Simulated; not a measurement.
# VF6Cs2Tl, r2SCAN: a self-consistent calculation at fixed positions

Program: an electronic-structure code (development build), plane waves with its own PAW datasets. The cell matches entry 1534151 of the Crystallography Open Database, at 1.041 times its volume per atom.

## Input

Lengths are in Å, energies in eV and positions fractional. Keys for the starting density, mixing and convergence are left out.

```yaml
crystal:
  lattice:
    - [0.0, 4.678731, 4.678731]
    - [4.678731, 0.0, 4.678731]
    - [4.678731, 4.678731, 0.0]
  atoms:
    - { symbol: V, position: [0.0, 0.0, 0.0] }
    - { symbol: F, position: [0.79, 0.21, 0.21] }
    - { symbol: F, position: [0.21, 0.79, 0.21] }
    - { symbol: F, position: [0.21, 0.79, 0.79] }
    - { symbol: F, position: [0.79, 0.21, 0.79] }
    - { symbol: F, position: [0.21, 0.21, 0.79] }
    - { symbol: F, position: [0.79, 0.79, 0.21] }
    - { symbol: Cs, position: [0.25, 0.25, 0.25] }
    - { symbol: Cs, position: [0.75, 0.75, 0.75] }
    - { symbol: Tl, position: [0.5, 0.5, 0.5] }
kpoints:
  mp_grid: { grid: [4, 4, 4], shift: [0.0, 0.0, 0.0] }
magnetization:
  spin_polarized: false
scf:
  occupations: { method: fermi_dirac, width: 0.0175 }
  lower_state_search: "off"
hamiltonian:
  pseudopotentials: { kind: paw }
  xc: r2scan
basis:
  ecutwfc: 500
```

## Result

- Free energy: -30616.5566 eV per cell, -3061.6557 eV per atom (its zero depends on the PAW datasets)
- Energy extrapolated to zero smearing: -30616.5277 eV per cell
- Valence electrons: 86
- k-points at the start of the run: 8
- Spin: not polarised

Electrons near each atom are the smooth valence density's integral over a sphere (radii in Å: V 1.40, F 0.96, Cs 1.40, Tl 1.40). The spheres may overlap, only waves up to 11 Å⁻¹ are summed, and the values aren't ionic charges.

| Atom | Electrons |
|---|---|
| V 1 | 12.73 |
| F 2 | 6.72 |
| F 3 | 6.72 |
| F 4 | 6.72 |
| F 5 | 6.72 |
| F 6 | 6.72 |
| F 7 | 6.72 |
| Cs 8 | 6.67 |
| Cs 9 | 6.67 |
| Tl 10 | 11.14 |

Long-wave Fourier components of the smooth valence density, as its integral over the cell times exp(-iG·r), in electrons:

| h k l | d, Å | Re | Im |
|---|---|---|---|
| 0 0 1 | 5.402 | 10.4 | 0.00 |
| 0 1 0 | 5.402 | 10.4 | 0.00 |
| 1 0 0 | 5.402 | 10.4 | 0.00 |
| 1 1 1 | 5.402 | 10.4 | 0.00 |
| 0 1 1 | 4.679 | 23.5 | 0.00 |
| 1 0 1 | 4.679 | 23.5 | 0.00 |
| 1 1 0 | 4.679 | 23.5 | 0.00 |
| 0 1 -1 | 3.308 | 14.7 | 0.00 |
| 1 0 -1 | 3.308 | 14.7 | 0.00 |
| 1 1 2 | 3.308 | 14.7 | 0.00 |
| 1 -1 0 | 3.308 | 14.7 | 0.00 |
| 1 2 1 | 3.308 | 14.7 | 0.00 |
| 2 1 1 | 3.308 | 14.7 | 0.00 |
| 0 1 2 | 2.821 | -0.70 | 0.00 |

This state isn't known to be the ground state.
